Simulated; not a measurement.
# W4Au2As4O2, a composed functional: a self-consistent calculation at fixed positions

Program: an electronic-structure code (development build), plane waves with its own PAW datasets. The cell is a known structure type with other elements put in, then strained and with its atoms displaced. It was generated, and needn't be a real material.

## Input

Lengths are in Å, energies in eV and positions fractional. Keys for the starting density, mixing and convergence are left out.

```yaml
crystal:
  lattice:
    - [0.067882, 3.949169, -0.037773]
    - [6.739432, -1.853872, -0.045015]
    - [-0.820352, 2.025303, -6.611487]
  atoms:
    - { symbol: W, position: [0.166851, 0.973399, 0.687033] }
    - { symbol: W, position: [0.877982, 0.047481, 0.321468] }
    - { symbol: W, position: [0.139277, 0.597845, 0.241402] }
    - { symbol: W, position: [0.803124, 0.396298, 0.783696] }
    - { symbol: Au, position: [0.430233, 0.698181, 0.873311] }
    - { symbol: Au, position: [0.58051, 0.296743, 0.12243] }
    - { symbol: As, position: [0.144559, 0.284172, 0.946896] }
    - { symbol: As, position: [0.824005, 0.711865, 0.03083] }
    - { symbol: As, position: [0.528905, 0.635186, 0.538716] }
    - { symbol: As, position: [0.43077, 0.361752, 0.464374] }
    - { symbol: O, position: [0.26548, 0.920168, 0.36894] }
    - { symbol: O, position: [0.765537, 0.06443, 0.648223] }
kpoints:
  mp_grid: { grid: [5, 3, 3], shift: [0.0, 0.0, 0.0] }
magnetization:
  spin_polarized: false
scf:
  occupations: { method: fermi_dirac }
  lower_state_search: "off"
hamiltonian:
  pseudopotentials: { kind: paw }
  xc: { exchange: r2scan, correlation: pbesol }
basis:
  ecutwfc: 500
```

## Result

- Free energy: -88594.9688 eV per cell, -7382.9141 eV per atom (its zero depends on the PAW datasets)
- Energy extrapolated to zero smearing: -88594.8085 eV per cell
- Valence electrons: 166
- k-points at the start of the run: 23
- Spin: not polarised

Electrons near each atom are the smooth valence density's integral over a sphere (radii in Å: W 1.40, Au 1.40, As 1.40, O 0.95). The spheres may overlap, only waves up to 11 Å⁻¹ are summed, and the values aren't ionic charges.

| Atom | Electrons |
|---|---|
| W 1 | 12.47 |
| W 2 | 12.22 |
| W 3 | 12.54 |
| W 4 | 12.87 |
| Au 5 | 18.76 |
| Au 6 | 18.72 |
| As 7 | 15.25 |
| As 8 | 15.19 |
| As 9 | 15.47 |
| As 10 | 15.40 |
| O 11 | 5.77 |
| O 12 | 5.82 |

Long-wave Fourier components of the smooth valence density, as its integral over the cell times exp(-iG·r), in electrons:

| h k l | d, Å | Re | Im |
|---|---|---|---|
| 0 1 0 | 6.722 | -20.4 | -1.84 |
| 0 0 1 | 6.599 | 10.1 | 2.81 |
| 0 1 -1 | 5.019 | -5.90 | -1.19 |
| 0 1 1 | 4.451 | -19.3 | -0.20 |
| 1 0 0 | 3.689 | -14.1 | -0.63 |
| 1 0 1 | 3.659 | 13.8 | 3.58 |
| 1 -1 1 | 3.657 | -19.6 | 0.25 |
| 1 -1 0 | 3.559 | 17.5 | 1.25 |
| 0 2 0 | 3.361 | -18.2 | -2.39 |
| 0 0 2 | 3.300 | 9.64 | 5.55 |
| 0 2 -1 | 3.151 | -34.3 | 0.61 |
| 0 1 -2 | 3.113 | -10.9 | 3.25 |
| 1 1 0 | 2.985 | 21.9 | -3.59 |
| 1 -1 2 | 2.929 | 10.5 | 3.31 |

This state isn't known to be the ground state.
